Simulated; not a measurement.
# C4S8, a composed functional: a self-consistent calculation at fixed positions

Program: an electronic-structure code (development build), plane waves with its own PAW datasets. The cell is a known structure type with other elements put in, at an estimated volume. It was generated, and needn't be a real material.

## Input

Lengths are in Å, energies in eV and positions fractional. Keys for the starting density, mixing and convergence are left out.

```yaml
crystal:
  lattice:
    - [5.346661, 0.0, 0.0]
    - [0.0, 5.346661, 0.0]
    - [0.0, 0.0, 5.346661]
  atoms:
    - { symbol: C, position: [0.0, 0.0, 0.0] }
    - { symbol: C, position: [0.5, 0.0, 0.5] }
    - { symbol: C, position: [0.5, 0.5, 0.0] }
    - { symbol: C, position: [0.0, 0.5, 0.5] }
    - { symbol: S, position: [0.625, 0.625, 0.625] }
    - { symbol: S, position: [0.875, 0.375, 0.125] }
    - { symbol: S, position: [0.125, 0.875, 0.375] }
    - { symbol: S, position: [0.375, 0.125, 0.875] }
    - { symbol: S, position: [0.375, 0.375, 0.375] }
    - { symbol: S, position: [0.125, 0.625, 0.875] }
    - { symbol: S, position: [0.875, 0.125, 0.625] }
    - { symbol: S, position: [0.625, 0.875, 0.125] }
kpoints:
  mp_grid: { grid: [4, 4, 4], shift: [0.0, 0.0, 0.0] }
magnetization:
  spin_polarized: false
scf:
  occupations: { method: fermi_dirac, width: 0.0619 }
  lower_state_search: "off"
hamiltonian:
  pseudopotentials: { kind: paw }
  xc: { exchange: { rpw86: 0.74, b88: 0.26 }, correlation: pbe }
basis:
  ecutwfc: 420
```

## Result

- Free energy: -8300.1544 eV per cell, -691.6795 eV per atom (its zero depends on the PAW datasets)
- Energy extrapolated to zero smearing: -8300.1237 eV per cell
- Valence electrons: 64
- k-points at the start of the run: 11
- Spin: not polarised

Electrons near each atom are the smooth valence density's integral over a sphere (radii in Å: C 1.06, S 1.32). The spheres may overlap, only waves up to 11 Å⁻¹ are summed, and the values aren't ionic charges.

| Atom | Electrons |
|---|---|
| C 1 | 3.40 |
| C 2 | 3.40 |
| C 3 | 3.40 |
| C 4 | 3.40 |
| S 5 | 5.31 |
| S 6 | 5.31 |
| S 7 | 5.31 |
| S 8 | 5.31 |
| S 9 | 5.31 |
| S 10 | 5.31 |
| S 11 | 5.31 |
| S 12 | 5.31 |

Long-wave Fourier components of the smooth valence density, as its integral over the cell times exp(-iG·r), in electrons:

| h k l | d, Å | Re | Im |
|---|---|---|---|
| 1 1 1 | 3.087 | 1.67 | 0.00 |
| 1 1 -1 | 3.087 | 1.67 | 0.00 |
| 1 -1 1 | 3.087 | 1.67 | 0.00 |
| 1 -1 -1 | 3.087 | 1.67 | 0.00 |
| 0 0 2 | 2.673 | 7.68 | 0.00 |
| 0 2 0 | 2.673 | 7.68 | 0.00 |
| 2 0 0 | 2.673 | 7.68 | 0.00 |
| 0 2 1 | 2.391 | 8.78 | 0.00 |
| 0 2 -1 | 2.391 | -8.78 | 0.00 |
| 1 0 2 | 2.391 | 8.78 | 0.00 |
| 1 0 -2 | 2.391 | -8.78 | 0.00 |
| 2 1 0 | 2.391 | 8.78 | 0.00 |
| 2 -1 0 | 2.391 | -8.78 | 0.00 |
| 1 1 2 | 2.183 | -4.73 | 0.00 |

This state isn't known to be the ground state.
